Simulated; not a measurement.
# P2Tl2O8, PBE: a self-consistent calculation at fixed positions

Program: an electronic-structure code (development build), plane waves with its own PAW datasets. The cell is strained, with displaced atoms. It was generated, and needn't be a real material.

## Input

Lengths are in Å, energies in eV and positions fractional. Keys for the starting density, mixing and convergence are left out.

```yaml
crystal:
  lattice:
    - [2.711347, 3.941865, -0.0585]
    - [2.743207, -3.963324, 0.008172]
    - [0.065962, 0.058856, -7.072658]
  atoms:
    - { symbol: P, position: [0.341445, 0.639359, 0.745089] }
    - { symbol: P, position: [0.610603, 0.361111, 0.23241] }
    - { symbol: Tl, position: [0.034998, 0.022224, 0.014859] }
    - { symbol: Tl, position: [0.024882, 0.978272, 0.520347] }
    - { symbol: O, position: [0.716283, 0.728517, 0.75483] }
    - { symbol: O, position: [0.30668, 0.216096, 0.239546] }
    - { symbol: O, position: [0.773208, 0.727444, 0.25904] }
    - { symbol: O, position: [0.245063, 0.29142, 0.75033] }
    - { symbol: O, position: [0.238056, 0.801718, 0.92848] }
    - { symbol: O, position: [0.760246, 0.256737, 0.415787] }
    - { symbol: O, position: [0.737932, 0.229766, 0.100654] }
    - { symbol: O, position: [0.242476, 0.729166, 0.550849] }
kpoints:
  mp_grid: { grid: [4, 4, 3], shift: [0.5, 0.5, 0.0] }
magnetization:
  spin_polarized: false
scf:
  occupations: { method: fermi_dirac }
  lower_state_search: "off"
hamiltonian:
  pseudopotentials: { kind: paw }
  xc: pbe
basis:
  ecutwfc: 420
```

## Result

- Free energy: -28931.0601 eV per cell, -2410.9217 eV per atom (its zero depends on the PAW datasets)
- Energy extrapolated to zero smearing: -28931.0587 eV per cell
- Valence electrons: 84
- k-points at the start of the run: 24
- Spin: not polarised

Electrons near each atom are the smooth valence density's integral over a sphere (radii in Å: P 1.39, Tl 1.40, O 0.95). The spheres may overlap, only waves up to 11 Å⁻¹ are summed, and the values aren't ionic charges.

| Atom | Electrons |
|---|---|
| P 1 | 8.10 |
| P 2 | 10.63 |
| Tl 3 | 11.89 |
| Tl 4 | 11.53 |
| O 5 | 5.73 |
| O 6 | 6.14 |
| O 7 | 5.76 |
| O 8 | 5.86 |
| O 9 | 5.95 |
| O 10 | 5.76 |
| O 11 | 6.13 |
| O 12 | 5.94 |

Long-wave Fourier components of the smooth valence density, as its integral over the cell times exp(-iG·r), in electrons:

| h k l | d, Å | Re | Im |
|---|---|---|---|
| 0 0 1 | 7.071 | -0.11 | -1.66 |
| 0 1 0 | 4.506 | 14.6 | -0.26 |
| 1 0 0 | 4.472 | 13.1 | -3.51 |
| 1 -1 0 | 3.952 | 15.0 | -6.86 |
| 1 0 1 | 3.822 | 12.2 | 0.39 |
| 0 1 1 | 3.810 | -10.2 | -4.89 |
| 0 1 -1 | 3.790 | 15.8 | -1.25 |
| 1 0 -1 | 3.738 | -13.8 | -2.05 |
| 0 0 2 | 3.535 | 2.74 | -3.28 |
| 1 -1 1 | 3.475 | -7.05 | 1.61 |
| 1 -1 -1 | 3.425 | 9.70 | -3.11 |
| 1 0 2 | 2.808 | 15.5 | -6.40 |
| 0 1 2 | 2.789 | 13.4 | 0.39 |
| 0 1 -2 | 2.774 | 18.0 | 4.37 |

This state isn't known to be the ground state.
